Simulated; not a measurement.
# In8S8, PBEsol: a self-consistent calculation at fixed positions

Program: an electronic-structure code (development build), plane waves with its own PAW datasets. The cell is a slab in vacuum. It was generated, and needn't be a real material.

## Input

Lengths are in Å, energies in eV and positions fractional. Keys for the starting density, mixing and convergence are left out.

```yaml
crystal:
  lattice:
    - [3.707022, 0.0, 0.0]
    - [0.08247, -3.826279, 0.0]
    - [0.0, 0.0, 36.12154706]
  atoms:
    - { symbol: In, position: [0.032735, 0.984726, 0.31492324] }
    - { symbol: In, position: [0.990045, 0.999716, 0.60962561] }
    - { symbol: In, position: [0.416845, 0.565113, 0.46221454] }
    - { symbol: In, position: [0.359722, 0.571098, 0.75728897] }
    - { symbol: In, position: [0.922462, 0.045998, 0.24218098] }
    - { symbol: In, position: [0.887644, 0.064022, 0.5383342] }
    - { symbol: In, position: [0.545204, 0.463228, 0.39105225] }
    - { symbol: In, position: [0.495943, 0.514462, 0.68683766] }
    - { symbol: S, position: [0.993687, 0.004682, 0.38447159] }
    - { symbol: S, position: [0.949218, 0.037318, 0.67902616] }
    - { symbol: S, position: [0.46207, 0.5008, 0.23531661] }
    - { symbol: S, position: [0.429526, 0.535701, 0.53264971] }
    - { symbol: S, position: [0.946802, 0.008874, 0.4670207] }
    - { symbol: S, position: [0.916843, 0.040522, 0.76468339] }
    - { symbol: S, position: [0.50697, 0.501357, 0.3191246] }
    - { symbol: S, position: [0.453181, 0.540483, 0.61643817] }
kpoints:
  mp_grid: { grid: [5, 5, 1], shift: [0.0, 0.5, 0.0] }
magnetization:
  spin_polarized: false
scf:
  occupations: { method: fermi_dirac }
  lower_state_search: "off"
hamiltonian:
  pseudopotentials: { kind: paw }
  xc: pbesol
efield:
  axis: 3
  dipole_correction: true
basis:
  ecutwfc: 420
```

## Result

- Free energy: -51287.1909 eV per cell, -3205.4494 eV per atom (its zero depends on the PAW datasets)
- Energy extrapolated to zero smearing: -51287.1351 eV per cell
- Valence electrons: 152
- k-points at the start of the run: 13
- Spin: not polarised

Electrons near each atom are the smooth valence density's integral over a sphere (radii in Å: In 1.40, S 1.32). The spheres may overlap, only waves up to 11 Å⁻¹ are summed, and the values aren't ionic charges.

| Atom | Electrons |
|---|---|
| In 1 | 11.60 |
| In 2 | 11.64 |
| In 3 | 11.64 |
| In 4 | 11.52 |
| In 5 | 11.49 |
| In 6 | 11.61 |
| In 7 | 11.62 |
| In 8 | 11.62 |
| S 9 | 5.45 |
| S 10 | 5.42 |
| S 11 | 5.31 |
| S 12 | 5.42 |
| S 13 | 5.43 |
| S 14 | 5.31 |
| S 15 | 5.38 |
| S 16 | 5.43 |

Long-wave Fourier components of the smooth valence density, as its integral over the cell times exp(-iG·r), in electrons:

| h k l | d, Å | Re | Im |
|---|---|---|---|
| 0 0 1 | 36.121 | -78.6 | 0.13 |
| 0 0 2 | 18.061 | -22.4 | -0.06 |
| 0 0 3 | 12.040 | 17.9 | -0.27 |
| 0 0 4 | 9.030 | 19.3 | 0.38 |
| 0 0 5 | 7.224 | -1.81 | 0.05 |
| 0 0 6 | 6.020 | -13.9 | -0.25 |
| 0 0 7 | 5.160 | -9.23 | -0.26 |
| 0 0 8 | 4.515 | 11.2 | 0.45 |
| 0 0 9 | 4.013 | 13.7 | 0.37 |
| 0 1 0 | 3.826 | 0.75 | 0.69 |
| 0 1 1 | 3.805 | -5.56 | -10.4 |
| 0 1 -1 | 3.805 | 4.77 | 10.4 |
| 0 1 2 | 3.743 | -0.99 | -8.59 |
| 0 1 -2 | 3.743 | 0.92 | 7.02 |

This state isn't known to be the ground state.
